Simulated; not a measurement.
# Cl6Ag2Re, a composed functional: a self-consistent calculation at fixed positions

Program: an electronic-structure code (development build), plane waves with its own PAW datasets. The cell is a crystal's, with a point defect. It was generated, and needn't be a real material.

## Input

Lengths are in Å, energies in eV and positions fractional. Keys for the starting density, mixing and convergence are left out.

```yaml
crystal:
  lattice:
    - [6.685832, 0.128003, 0.080928]
    - [-3.232062, 5.54353, 0.143392]
    - [-3.237303, 1.985297, 5.794469]
  atoms:
    - { symbol: Cl, position: [0.487102, 0.532143, 0.480298] }
    - { symbol: Ag, position: [0.7741, 0.233256, 0.3075] }
    - { symbol: Ag, position: [0.251424, 0.769371, 0.726284] }
    - { symbol: Cl, position: [0.390122, 0.267132, 0.26899] }
    - { symbol: Re, position: [0.724381, 0.823748, 0.268703] }
    - { symbol: Cl, position: [0.142239, 0.646045, 0.228238] }
    - { symbol: Cl, position: [0.602148, 0.735943, 0.724179] }
    - { symbol: Cl, position: [0.24257, 0.115718, 0.755453] }
    - { symbol: Cl, position: [0.83979, 0.384431, 0.741445] }
kpoints:
  mp_grid: { grid: [3, 4, 3], shift: [0.0, 0.5, 0.5] }
magnetization:
  spin_polarized: false
scf:
  occupations: { method: methfessel_paxton, width: 0.0497 }
  lower_state_search: "off"
hamiltonian:
  pseudopotentials: { kind: paw }
  xc: { exchange: b88, correlation: lyp }
total_charge: 2
basis:
  ecutwfc: 420
```

## Result

- Free energy: -32616.8165 eV per cell, -3624.0907 eV per atom (its zero depends on the PAW datasets)
- Energy extrapolated to zero smearing: -32616.8161 eV per cell
- Valence electrons: 93
- k-points at the start of the run: 18
- Spin: not polarised

Electrons near each atom are the smooth valence density's integral over a sphere (radii in Å: Cl 1.28, Ag 1.40, Re 1.40). The spheres may overlap, only waves up to 11 Å⁻¹ are summed, and the values aren't ionic charges.

| Atom | Electrons |
|---|---|
| Cl 1 | 6.28 |
| Ag 2 | 17.75 |
| Ag 3 | 17.83 |
| Cl 4 | 6.01 |
| Re 5 | 13.10 |
| Cl 6 | 6.00 |
| Cl 7 | 6.06 |
| Cl 8 | 6.06 |
| Cl 9 | 5.98 |

Long-wave Fourier components of the smooth valence density, as its integral over the cell times exp(-iG·r), in electrons:

| h k l | d, Å | Re | Im |
|---|---|---|---|
| 0 0 1 | 5.764 | -16.3 | -6.03 |
| 1 0 0 | 5.618 | -7.16 | 5.66 |
| 1 -1 -1 | 5.386 | -10.0 | 3.85 |
| 0 1 0 | 5.228 | -0.68 | 8.55 |
| 0 1 1 | 4.840 | -15.9 | 0.68 |
| 1 0 -1 | 4.723 | -25.6 | -5.11 |
| 1 -1 0 | 4.697 | -16.3 | 5.02 |
| 1 0 1 | 3.563 | 32.9 | -4.82 |
| 1 -1 -2 | 3.454 | 21.6 | -0.94 |
| 2 -1 -1 | 3.340 | 15.1 | -5.85 |
| 0 1 -1 | 3.321 | 19.3 | 1.89 |
| 1 1 0 | 3.311 | 16.7 | -3.49 |
| 1 -2 -1 | 3.206 | 21.7 | 5.74 |
| 0 1 2 | 3.029 | 5.94 | -5.51 |

This state isn't known to be the ground state.
